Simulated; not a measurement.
# Ag2LaIn, HSE06: a self-consistent calculation at fixed positions

Program: an electronic-structure code (development build), plane waves with its own PAW datasets. The cell is a crystal's, with a point defect. It was generated, and needn't be a real material.

## Input

Lengths are in Å, energies in eV and positions fractional. Keys for the starting density, mixing and convergence are left out.

```yaml
crystal:
  lattice:
    - [0.191492, 3.501377, 3.698271]
    - [3.792284, 0.088157, 3.801606]
    - [3.767077, 3.579506, 0.113364]
  atoms:
    - { symbol: Ag, position: [0.295681, 0.250287, 0.225554] }
    - { symbol: La, position: [0.705439, 0.788298, 0.740872] }
    - { symbol: In, position: [0.015114, 0.958379, 0.018799] }
    - { symbol: Ag, position: [0.499804, 0.491544, 0.483182] }
kpoints:
  mp_grid: { grid: [3, 3, 3], shift: [0, 0, 0] }
magnetization:
  spin_polarized: false
scf:
  occupations: { method: fermi_dirac, width: 0.1309 }
hamiltonian:
  pseudopotentials: { kind: paw }
  xc: hse06
basis:
  ecutwfc: 420
```

## Result

The hybrid ran on the mesh above. Its free energy and density were then corrected to a 5×4×4 mesh, by adding the change that a PBE run showed between the two meshes.

- Free energy: -27044.5212 eV per cell, -6761.1303 eV per atom (its zero depends on the PAW datasets)
- Valence electrons: 62
- k-points at the start of the run: 14
- Spin: not polarised

Electrons near each atom are the smooth valence density's integral over a sphere (radii in Å: Ag 1.40, La 1.40, In 1.40). The spheres may overlap, only waves up to 11 Å⁻¹ are summed, and the values aren't ionic charges.

| Atom | Electrons |
|---|---|
| Ag 1 | 18.01 |
| La 2 | 8.25 |
| In 3 | 11.56 |
| Ag 4 | 18.07 |

Long-wave Fourier components of the smooth valence density, as the integral over the cell of the density times exp(-iG·r), in electrons:

| h k l | d, Å | Re | Im |
|---|---|---|---|
| 1 1 1 | 4.329 | -2.81 | 6.95 |
| 0 1 0 | 4.188 | -4.51 | -7.60 |
| 0 0 1 | 4.161 | -3.68 | -11.6 |
| 1 0 0 | 4.039 | -11.6 | -9.65 |
| 1 1 0 | 3.688 | 3.98 | 6.12 |
| 0 1 1 | 3.676 | 3.50 | 2.35 |
| 1 0 1 | 3.494 | 3.72 | -0.12 |
| 1 2 1 | 2.684 | 32.4 | 2.48 |
| 1 1 2 | 2.593 | 31.4 | 3.13 |
| 2 1 1 | 2.537 | 29.8 | -2.05 |
| 0 1 -1 | 2.535 | 30.4 | -0.71 |
| 1 0 -1 | 2.531 | 29.8 | -5.10 |
| 1 -1 0 | 2.476 | 29.1 | -4.46 |
| 1 2 2 | 2.274 | -3.46 | -9.63 |

This state isn't known to be the ground state.
